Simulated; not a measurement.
# Al2Y6, PBE: a self-consistent calculation at fixed positions

Program: an electronic-structure code (development build), plane waves with its own PAW datasets. The cell is a known structure type with other elements put in, then strained and with its atoms displaced. It was generated, and needn't be a real material.

## Input

Lengths are in Å, energies in eV and positions fractional. Keys for the starting density, mixing and convergence are left out.

```yaml
crystal:
  lattice:
    - [3.502014, 6.065718, -0.059221]
    - [-6.994243, -0.005656, 0.018312]
    - [-0.014738, -0.046529, 5.510917]
  atoms:
    - { symbol: Al, position: [0.667263, 0.324872, 0.232757] }
    - { symbol: Al, position: [0.335596, 0.6616, 0.732831] }
    - { symbol: "Y", position: [0.68724, 0.866651, 0.265858] }
    - { symbol: "Y", position: [0.803149, 0.648847, 0.738168] }
    - { symbol: "Y", position: [0.121625, 0.818031, 0.262315] }
    - { symbol: "Y", position: [0.316592, 0.177761, 0.767596] }
    - { symbol: "Y", position: [0.188602, 0.359762, 0.260376] }
    - { symbol: "Y", position: [0.864199, 0.159544, 0.732166] }
kpoints:
  mp_grid: { grid: [3, 3, 3], shift: [0.5, 0.0, 0.5] }
magnetization:
  spin_polarized: false
scf:
  occupations: { method: fermi_dirac }
  lower_state_search: "off"
hamiltonian:
  pseudopotentials: { kind: paw }
  xc: pbe
basis:
  ecutwfc: 420
```

## Result

- Free energy: -24167.6412 eV per cell, -3020.9552 eV per atom (its zero depends on the PAW datasets)
- Energy extrapolated to zero smearing: -24167.4560 eV per cell
- Valence electrons: 72
- k-points at the start of the run: 14
- Spin: not polarised

Electrons near each atom are the smooth valence density's integral over a sphere (radii in Å: Al 1.40, Y 1.40). The spheres may overlap, only waves up to 11 Å⁻¹ are summed, and the values aren't ionic charges.

| Atom | Electrons |
|---|---|
| Al 1 | 1.82 |
| Al 2 | 1.83 |
| Y 3 | 8.91 |
| Y 4 | 8.88 |
| Y 5 | 8.86 |
| Y 6 | 8.89 |
| Y 7 | 8.89 |
| Y 8 | 8.92 |

Long-wave Fourier components of the smooth valence density, as its integral over the cell times exp(-iG·r), in electrons:

| h k l | d, Å | Re | Im |
|---|---|---|---|
| 1 -1 0 | 6.062 | 11.3 | 2.01 |
| 1 0 0 | 6.062 | 9.40 | 0.83 |
| 0 1 0 | 6.054 | 5.32 | -0.59 |
| 0 0 1 | 5.510 | -2.73 | -0.03 |
| 1 0 -1 | 4.112 | 6.81 | -0.44 |
| 1 -1 -1 | 4.104 | -7.96 | -4.32 |
| 0 1 -1 | 4.083 | -10.5 | -0.82 |
| 0 1 1 | 4.067 | 10.2 | -1.93 |
| 1 -1 1 | 4.052 | 8.06 | 0.88 |
| 1 0 1 | 4.044 | -9.37 | -2.36 |
| 2 -1 0 | 3.502 | -9.15 | -0.73 |
| 1 -2 0 | 3.497 | -10.5 | 3.22 |
| 1 1 0 | 3.497 | -10.0 | 3.22 |
| 2 -2 0 | 3.031 | -18.0 | -1.09 |

This state isn't known to be the ground state.
